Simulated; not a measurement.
# B4F12, r2SCAN: a self-consistent calculation at fixed positions

Program: an electronic-structure code (development build), plane waves with its own PAW datasets. The cell is a known structure type with other elements put in, at an estimated volume. It was generated, and needn't be a real material.

## Input

Lengths are in Å, energies in eV and positions fractional. Keys for the starting density, mixing and convergence are left out.

```yaml
crystal:
  lattice:
    - [5.592096, 0.0, 0.0]
    - [0.0, 6.02687, 0.0]
    - [0.0, 0.0, 3.855116]
  atoms:
    - { symbol: B, position: [0.3677, 0.25, 0.0608] }
    - { symbol: B, position: [0.1323, 0.75, 0.5608] }
    - { symbol: B, position: [0.8677, 0.25, 0.4392] }
    - { symbol: B, position: [0.6323, 0.75, 0.9392] }
    - { symbol: F, position: [0.5228, 0.25, 0.5875] }
    - { symbol: F, position: [0.9772, 0.75, 0.0875] }
    - { symbol: F, position: [0.0228, 0.25, 0.9125] }
    - { symbol: F, position: [0.4772, 0.75, 0.4125] }
    - { symbol: F, position: [0.1638, 0.0639, 0.3781] }
    - { symbol: F, position: [0.3362, 0.9361, 0.8781] }
    - { symbol: F, position: [0.6638, 0.4361, 0.1219] }
    - { symbol: F, position: [0.8362, 0.5639, 0.6219] }
    - { symbol: F, position: [0.8362, 0.9361, 0.6219] }
    - { symbol: F, position: [0.6638, 0.0639, 0.1219] }
    - { symbol: F, position: [0.3362, 0.5639, 0.8781] }
    - { symbol: F, position: [0.1638, 0.4361, 0.3781] }
kpoints:
  mp_grid: { grid: [3, 3, 5], shift: [0.5, 0.5, 0.0] }
magnetization:
  spin_polarized: false
scf:
  occupations: { method: fermi_dirac }
  lower_state_search: "off"
hamiltonian:
  pseudopotentials: { kind: paw }
  xc: r2scan
basis:
  ecutwfc: 500
```

## Result

- Free energy: -10318.1023 eV per cell, -644.8814 eV per atom (its zero depends on the PAW datasets)
- Energy extrapolated to zero smearing: -10318.1007 eV per cell
- Valence electrons: 96
- k-points at the start of the run: 12
- Spin: not polarised

Electrons near each atom are the smooth valence density's integral over a sphere (radii in Å: B 1.15, F 0.96). The spheres may overlap, only waves up to 11 Å⁻¹ are summed, and the values aren't ionic charges.

| Atom | Electrons |
|---|---|
| B 1 | 1.78 |
| B 2 | 1.78 |
| B 3 | 1.78 |
| B 4 | 1.78 |
| F 5 | 6.64 |
| F 6 | 6.64 |
| F 7 | 6.64 |
| F 8 | 6.64 |
| F 9 | 6.66 |
| F 10 | 6.66 |
| F 11 | 6.66 |
| F 12 | 6.66 |
| F 13 | 6.66 |
| F 14 | 6.66 |
| F 15 | 6.66 |
| F 16 | 6.66 |

Long-wave Fourier components of the smooth valence density, as its integral over the cell times exp(-iG·r), in electrons:

| h k l | d, Å | Re | Im |
|---|---|---|---|
| 0 1 1 | 3.248 | -1.78 | 0.00 |
| 0 1 -1 | 3.248 | 1.78 | 0.00 |
| 1 0 1 | 3.174 | 0.04 | 0.00 |
| 1 0 -1 | 3.174 | 0.04 | 0.00 |
| 0 2 0 | 3.013 | 5.16 | 0.00 |
| 1 1 1 | 2.808 | 5.60 | 0.00 |
| 1 1 -1 | 2.808 | 5.60 | 0.00 |
| 1 -1 1 | 2.808 | -5.60 | 0.00 |
| 1 -1 -1 | 2.808 | -5.60 | 0.00 |
| 2 0 0 | 2.796 | 0.34 | 0.00 |
| 2 1 0 | 2.536 | -16.9 | 0.00 |
| 2 -1 0 | 2.536 | 16.9 | 0.00 |
| 2 0 1 | 2.263 | -18.7 | 0.00 |
| 2 0 -1 | 2.263 | 18.7 | 0.00 |

This state isn't known to be the ground state.
